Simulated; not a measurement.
# Te2NiV2O10, r2SCAN: a self-consistent calculation at fixed positions

Program: an electronic-structure code (development build), plane waves with its own PAW datasets. The cell is disordered. It was generated, and needn't be a real material.

## Input

Lengths are in Å, energies in eV and positions fractional. Keys for the starting density, mixing and convergence are left out.

```yaml
crystal:
  lattice:
    - [5.640476, -0.264629, -0.638806]
    - [-0.899592, 6.300672, -0.00169]
    - [0.010146, 0.408707, 5.429823]
  atoms:
    - { symbol: Te, position: [0.691881, 0.798041, 0.144206] }
    - { symbol: Te, position: [0.550116, 0.32041, 0.165231] }
    - { symbol: Ni, position: [0.235225, 0.942335, 0.018331] }
    - { symbol: V, position: [0.35526, 0.812199, 0.533444] }
    - { symbol: V, position: [0.011569, 0.512843, 0.872862] }
    - { symbol: O, position: [0.912825, 0.116148, 0.952291] }
    - { symbol: O, position: [0.602775, 0.324389, 0.626973] }
    - { symbol: O, position: [0.580407, 0.564446, 0.80515] }
    - { symbol: O, position: [0.284665, 0.333793, 0.477747] }
    - { symbol: O, position: [0.76832, 0.043457, 0.558556] }
    - { symbol: O, position: [0.02893, 0.509892, 0.337929] }
    - { symbol: O, position: [0.911036, 0.796276, 0.55044] }
    - { symbol: O, position: [0.108986, 0.085669, 0.634813] }
    - { symbol: O, position: [0.583209, 0.072337, 0.838266] }
    - { symbol: O, position: [0.037243, 0.141685, 0.28972] }
kpoints:
  mp_grid: { grid: [3, 3, 4], shift: [0.0, 0.0, 0.0] }
magnetization:
  spin_polarized: false
scf:
  occupations: { method: tetrahedron }
  lower_state_search: "off"
hamiltonian:
  pseudopotentials: { kind: paw }
  xc: r2scan
basis:
  ecutwfc: 500
```

## Result

- Free energy: -31312.0510 eV per cell, -2087.4701 eV per atom (its zero depends on the PAW datasets)
- Valence electrons: 136
- k-points at the start of the run: 19
- Spin: not polarised

Electrons near each atom are the smooth valence density's integral over a sphere (radii in Å: Te 1.40, Ni 1.38, V 1.40, O 0.95). The spheres may overlap, only waves up to 11 Å⁻¹ are summed, and the values aren't ionic charges.

| Atom | Electrons |
|---|---|
| Te 1 | 13.83 |
| Te 2 | 13.76 |
| Ni 3 | 17.21 |
| V 4 | 11.40 |
| V 5 | 11.34 |
| O 6 | 5.40 |
| O 7 | 5.34 |
| O 8 | 5.45 |
| O 9 | 5.29 |
| O 10 | 5.31 |
| O 11 | 5.34 |
| O 12 | 5.38 |
| O 13 | 5.32 |
| O 14 | 5.41 |
| O 15 | 5.31 |

Long-wave Fourier components of the smooth valence density, as its integral over the cell times exp(-iG·r), in electrons:

| h k l | d, Å | Re | Im |
|---|---|---|---|
| 0 1 0 | 6.244 | 15.1 | 1.36 |
| 1 0 0 | 5.554 | -1.65 | -0.52 |
| 0 0 1 | 5.402 | 10.5 | -1.13 |
| 1 -1 0 | 4.578 | -0.59 | -11.1 |
| 0 1 1 | 4.199 | 3.78 | 1.20 |
| 1 0 -1 | 4.087 | -2.53 | -0.90 |
| 0 1 -1 | 3.981 | 6.19 | 1.75 |
| 1 1 0 | 3.823 | 3.92 | -6.74 |
| 1 -1 -1 | 3.727 | -3.02 | -2.26 |
| 1 0 1 | 3.689 | 0.49 | 6.67 |
| 1 -1 1 | 3.297 | -3.80 | -23.4 |
| 1 1 -1 | 3.177 | -3.27 | -14.7 |
| 0 2 0 | 3.122 | 5.72 | 14.1 |
| 1 1 1 | 3.067 | -0.34 | -5.89 |

This state isn't known to be the ground state.
